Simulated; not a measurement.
# Tl2Bi2Al, PBEsol: a self-consistent calculation at fixed positions

Program: an electronic-structure code (development build), plane waves with its own PAW datasets. The cell is a known structure type with other elements put in, at an estimated volume. It was generated, and needn't be a real material.

## Input

Lengths are in Å, energies in eV and positions fractional. Keys for the starting density, mixing and convergence are left out.

```yaml
crystal:
  lattice:
    - [2.466297, 4.271752, 0.0]
    - [-2.466297, 4.271752, 0.0]
    - [0.0, 0.0, 8.008948]
  atoms:
    - { symbol: Tl, position: [0.3333, 0.3334, 0.6299] }
    - { symbol: Tl, position: [0.6667, 0.6666, 0.3701] }
    - { symbol: Bi, position: [0.3333, 0.3334, 0.2422] }
    - { symbol: Bi, position: [0.6667, 0.6666, 0.7578] }
    - { symbol: Al, position: [0.0, 0.0, 0.0] }
kpoints:
  mp_grid: { grid: [4, 4, 3], shift: [0.0, 0.0, 0.5] }
magnetization:
  spin_polarized: false
scf:
  occupations: { method: fermi_dirac, width: 0.0375 }
  lower_state_search: "off"
hamiltonian:
  pseudopotentials: { kind: paw }
  xc: pbesol
basis:
  ecutwfc: 420
```

## Result

- Free energy: -47598.2622 eV per cell, -9519.6524 eV per atom (its zero depends on the PAW datasets)
- Energy extrapolated to zero smearing: -47598.2557 eV per cell
- Valence electrons: 59
- k-points at the start of the run: 17
- Spin: not polarised

Electrons near each atom are the smooth valence density's integral over a sphere (radii in Å: Tl 1.40, Bi 1.40, Al 1.40). The spheres may overlap, only waves up to 11 Å⁻¹ are summed, and the values aren't ionic charges.

| Atom | Electrons |
|---|---|
| Tl 1 | 11.31 |
| Tl 2 | 11.31 |
| Bi 3 | 12.84 |
| Bi 4 | 12.84 |
| Al 5 | 1.54 |

Long-wave Fourier components of the smooth valence density, as its integral over the cell times exp(-iG·r), in electrons:

| h k l | d, Å | Re | Im |
|---|---|---|---|
| 0 0 1 | 8.009 | -12.4 | 0.00 |
| 1 0 0 | 4.272 | -18.6 | 0.00 |
| 1 1 0 | 4.272 | -18.6 | 0.00 |
| 0 1 0 | 4.272 | -18.7 | 0.00 |
| 0 0 2 | 4.005 | -20.4 | 0.00 |
| 1 0 1 | 3.769 | 0.14 | 0.00 |
| 1 0 -1 | 3.769 | 12.4 | 0.00 |
| 1 1 1 | 3.769 | 12.4 | 0.00 |
| 1 1 -1 | 3.769 | 0.14 | 0.00 |
| 0 1 1 | 3.769 | 0.14 | 0.00 |
| 0 1 -1 | 3.769 | 12.4 | 0.00 |
| 1 0 2 | 2.921 | -4.50 | 0.00 |
| 1 0 -2 | 2.921 | 21.2 | 0.00 |
| 1 1 2 | 2.921 | 21.2 | 0.00 |

This state isn't known to be the ground state.
